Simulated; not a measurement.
# F6AuO2SnLuPd2, BLYP: a self-consistent calculation at fixed positions

Program: an electronic-structure code (development build), plane waves with its own PAW datasets. The cell is a stack of two films. It was generated, and needn't be a real material.

## Input

Lengths are in Å, energies in eV and positions fractional. Keys for the starting density, mixing and convergence are left out.

```yaml
crystal:
  lattice:
    - [4.973015, -0.069574, 0.085629]
    - [-0.607065, 4.786604, 0.28436]
    - [0.16021, 0.553413, 8.808924]
  atoms:
    - { symbol: F, position: [0.127858, 0.34552, 0.461035] }
    - { symbol: F, position: [0.548664, 0.522773, 0.232018] }
    - { symbol: Au, position: [0.826585, 0.415068, 0.344724] }
    - { symbol: F, position: [0.051186, 0.788137, 0.292269] }
    - { symbol: F, position: [0.592488, 0.091045, 0.408011] }
    - { symbol: O, position: [0.307376, 0.110042, 0.040352] }
    - { symbol: O, position: [0.391279, 0.95213, 0.098052] }
    - { symbol: F, position: [0.931025, 0.261013, 0.166497] }
    - { symbol: F, position: [0.731911, 0.603346, 0.529235] }
    - { symbol: Sn, position: [0.631064, 0.946089, 0.692371] }
    - { symbol: Lu, position: [0.130716, 0.446979, 0.698184] }
    - { symbol: Pd, position: [0.128563, 0.960212, 0.875667] }
    - { symbol: Pd, position: [0.627013, 0.442776, 0.875619] }
kpoints:
  mp_grid: { grid: [4, 4, 2], shift: [0.5, 0.5, 0.0] }
magnetization:
  spin_polarized: false
scf:
  occupations: { method: fermi_dirac, width: 0.0163 }
  lower_state_search: "off"
hamiltonian:
  pseudopotentials: { kind: paw }
  xc: blyp
basis:
  ecutwfc: 420
```

## Result

- Free energy: -53935.8542 eV per cell, -4148.9119 eV per atom (its zero depends on the PAW datasets)
- Energy extrapolated to zero smearing: -53935.8506 eV per cell
- Valence electrons: 148
- k-points at the start of the run: 16
- Spin: not polarised

Electrons near each atom are the smooth valence density's integral over a sphere (radii in Å: F 0.96, Au 1.40, O 0.95, Sn 1.40, Lu 1.40, Pd 1.40). The spheres may overlap, only waves up to 11 Å⁻¹ are summed, and the values aren't ionic charges.

| Atom | Electrons |
|---|---|
| F 1 | 6.77 |
| F 2 | 6.73 |
| Au 3 | 18.92 |
| F 4 | 6.65 |
| F 5 | 6.75 |
| O 6 | 6.84 |
| O 7 | 6.72 |
| F 8 | 6.70 |
| F 9 | 6.71 |
| Sn 10 | 12.18 |
| Lu 11 | 22.84 |
| Pd 12 | 17.49 |
| Pd 13 | 17.17 |

Long-wave Fourier components of the smooth valence density, as its integral over the cell times exp(-iG·r), in electrons:

| h k l | d, Å | Re | Im |
|---|---|---|---|
| 0 0 1 | 8.754 | -4.24 | 15.4 |
| 1 0 0 | 4.920 | 12.1 | 5.95 |
| 0 1 0 | 4.750 | -21.6 | -18.2 |
| 0 1 1 | 4.411 | 15.9 | 1.71 |
| 1 0 1 | 4.387 | 7.34 | -14.5 |
| 0 0 2 | 4.377 | -24.4 | 19.0 |
| 1 0 -1 | 4.197 | -25.2 | -15.1 |
| 0 1 -1 | 3.972 | 23.4 | 1.68 |
| 1 -1 0 | 3.692 | -11.6 | -10.9 |
| 1 -1 -1 | 3.475 | 30.0 | -33.3 |
| 0 1 2 | 3.439 | 19.4 | -5.84 |
| 1 0 2 | 3.357 | -24.9 | 1.68 |
| 1 -1 1 | 3.333 | -0.01 | -13.8 |
| 1 1 0 | 3.195 | -7.96 | -20.9 |

This state isn't known to be the ground state.
